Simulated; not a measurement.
# YRu2Si2, PBEsol: a self-consistent calculation at fixed positions

Program: an electronic-structure code (development build), plane waves with its own PAW datasets. The cell is disordered. It was generated, and needn't be a real material.

## Input

Lengths are in Å, energies in eV and positions fractional. Keys for the starting density, mixing and convergence are left out.

```yaml
crystal:
  lattice:
    - [3.622097, 0.718113, 0.832499]
    - [-0.77836, 4.600296, 0.67104]
    - [0.387682, -0.038932, 5.342031]
  atoms:
    - { symbol: "Y", position: [0.026654, 0.993522, 0.654563] }
    - { symbol: Ru, position: [0.462688, 0.455921, 0.728919] }
    - { symbol: Ru, position: [0.209515, 0.533633, 0.312882] }
    - { symbol: Si, position: [0.835701, 0.528508, 0.015219] }
    - { symbol: Si, position: [0.752672, 0.082646, 0.229086] }
kpoints:
  mp_grid: { grid: [5, 4, 4], shift: [0.5, 0.5, 0.5] }
magnetization:
  spin_polarized: false
scf:
  occupations: { method: fermi_dirac, width: 0.0198 }
  lower_state_search: "off"
hamiltonian:
  pseudopotentials: { kind: paw }
  xc: pbesol
basis:
  ecutwfc: 420
```

## Result

- Free energy: -16670.3853 eV per cell, -3334.0771 eV per atom (its zero depends on the PAW datasets)
- Energy extrapolated to zero smearing: -16670.3818 eV per cell
- Valence electrons: 51
- k-points at the start of the run: 40
- Spin: not polarised

Electrons near each atom are the smooth valence density's integral over a sphere (radii in Å: Y 1.40, Ru 1.40, Si 1.40). The spheres may overlap, only waves up to 11 Å⁻¹ are summed, and the values aren't ionic charges.

| Atom | Electrons |
|---|---|
| Y 1 | 9.09 |
| Ru 2 | 15.15 |
| Ru 3 | 15.14 |
| Si 4 | 3.89 |
| Si 5 | 3.26 |

Long-wave Fourier components of the smooth valence density, as its integral over the cell times exp(-iG·r), in electrons:

| h k l | d, Å | Re | Im |
|---|---|---|---|
| 0 0 1 | 5.099 | -8.58 | 4.86 |
| 0 1 0 | 4.676 | -17.5 | -1.27 |
| 0 1 1 | 3.654 | 4.74 | 2.96 |
| 1 0 0 | 3.625 | -0.86 | -11.5 |
| 1 0 1 | 3.451 | -7.07 | -1.67 |
| 0 1 -1 | 3.270 | -3.20 | -3.64 |
| 1 1 1 | 2.917 | 1.04 | 7.72 |
| 1 1 0 | 2.899 | 12.6 | 13.3 |
| 1 -1 0 | 2.832 | 9.09 | 6.74 |
| 1 -1 1 | 2.655 | 6.19 | 13.0 |
| 1 0 -1 | 2.625 | 2.35 | 10.9 |
| 0 0 2 | 2.549 | -15.1 | -0.56 |
| 1 0 2 | 2.434 | 8.93 | 6.76 |
| 0 1 2 | 2.351 | 8.51 | -5.72 |

This state isn't known to be the ground state.
